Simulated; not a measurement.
# Cs3GaF6, r2SCAN: a self-consistent calculation at fixed positions

Program: an electronic-structure code (development build), plane waves with its own PAW datasets. The cell is strained, with displaced atoms. It was generated, and needn't be a real material.

## Input

Lengths are in Å, energies in eV and positions fractional. Keys for the starting density, mixing and convergence are left out.

```yaml
crystal:
  lattice:
    - [-0.004071, 4.786414, 4.783508]
    - [4.783263, -0.002676, 4.782113]
    - [4.783281, 4.785037, -0.002694]
  atoms:
    - { symbol: Cs, position: [0.789733, 0.741401, 0.715321] }
    - { symbol: Cs, position: [0.23847, 0.225909, 0.288463] }
    - { symbol: Cs, position: [0.997263, 0.004072, 0.003264] }
    - { symbol: Ga, position: [0.487537, 0.496135, 0.504259] }
    - { symbol: F, position: [0.297563, 0.696823, 0.695432] }
    - { symbol: F, position: [0.705957, 0.290287, 0.683272] }
    - { symbol: F, position: [0.705174, 0.326774, 0.27371] }
    - { symbol: F, position: [0.323406, 0.68386, 0.292579] }
    - { symbol: F, position: [0.671175, 0.727565, 0.294966] }
    - { symbol: F, position: [0.312997, 0.269979, 0.70385] }
kpoints:
  mp_grid: { grid: [3, 3, 3], shift: [0.5, 0.5, 0.5] }
magnetization:
  spin_polarized: false
scf:
  occupations: { method: fermi_dirac, width: 0.0702 }
  lower_state_search: "off"
hamiltonian:
  pseudopotentials: { kind: paw }
  xc: r2scan
basis:
  ecutwfc: 500
```

## Result

- Free energy: -25719.1551 eV per cell, -2571.9155 eV per atom (its zero depends on the PAW datasets)
- Energy extrapolated to zero smearing: -25719.1551 eV per cell
- Valence electrons: 82
- k-points at the start of the run: 14
- Spin: not polarised

Electrons near each atom are the smooth valence density's integral over a sphere (radii in Å: Cs 1.40, Ga 1.40, F 0.96). The spheres may overlap, only waves up to 11 Å⁻¹ are summed, and the values aren't ionic charges.

| Atom | Electrons |
|---|---|
| Cs 1 | 6.68 |
| Cs 2 | 6.66 |
| Cs 3 | 6.73 |
| Ga 4 | 13.26 |
| F 5 | 6.75 |
| F 6 | 6.74 |
| F 7 | 6.74 |
| F 8 | 6.77 |
| F 9 | 6.73 |
| F 10 | 6.74 |

Long-wave Fourier components of the smooth valence density, as its integral over the cell times exp(-iG·r), in electrons:

| h k l | d, Å | Re | Im |
|---|---|---|---|
| 1 0 0 | 5.529 | -17.3 | -0.68 |
| 0 0 1 | 5.526 | -19.2 | -0.53 |
| 0 1 0 | 5.526 | -15.7 | -0.34 |
| 1 1 1 | 5.522 | -18.2 | -1.61 |
| 1 0 1 | 4.787 | 21.3 | 3.65 |
| 0 1 1 | 4.785 | 20.8 | 0.69 |
| 1 1 0 | 4.784 | 20.4 | -0.97 |
| 1 -1 0 | 3.386 | 13.7 | 0.70 |
| 1 0 -1 | 3.385 | 12.7 | -0.72 |
| 0 1 -1 | 3.384 | 11.7 | -0.80 |
| 2 1 1 | 3.384 | 14.8 | 0.09 |
| 1 1 2 | 3.383 | 13.7 | -1.34 |
| 1 2 1 | 3.382 | 12.9 | 3.00 |
| 2 0 1 | 2.887 | -6.52 | -2.95 |

This state isn't known to be the ground state.
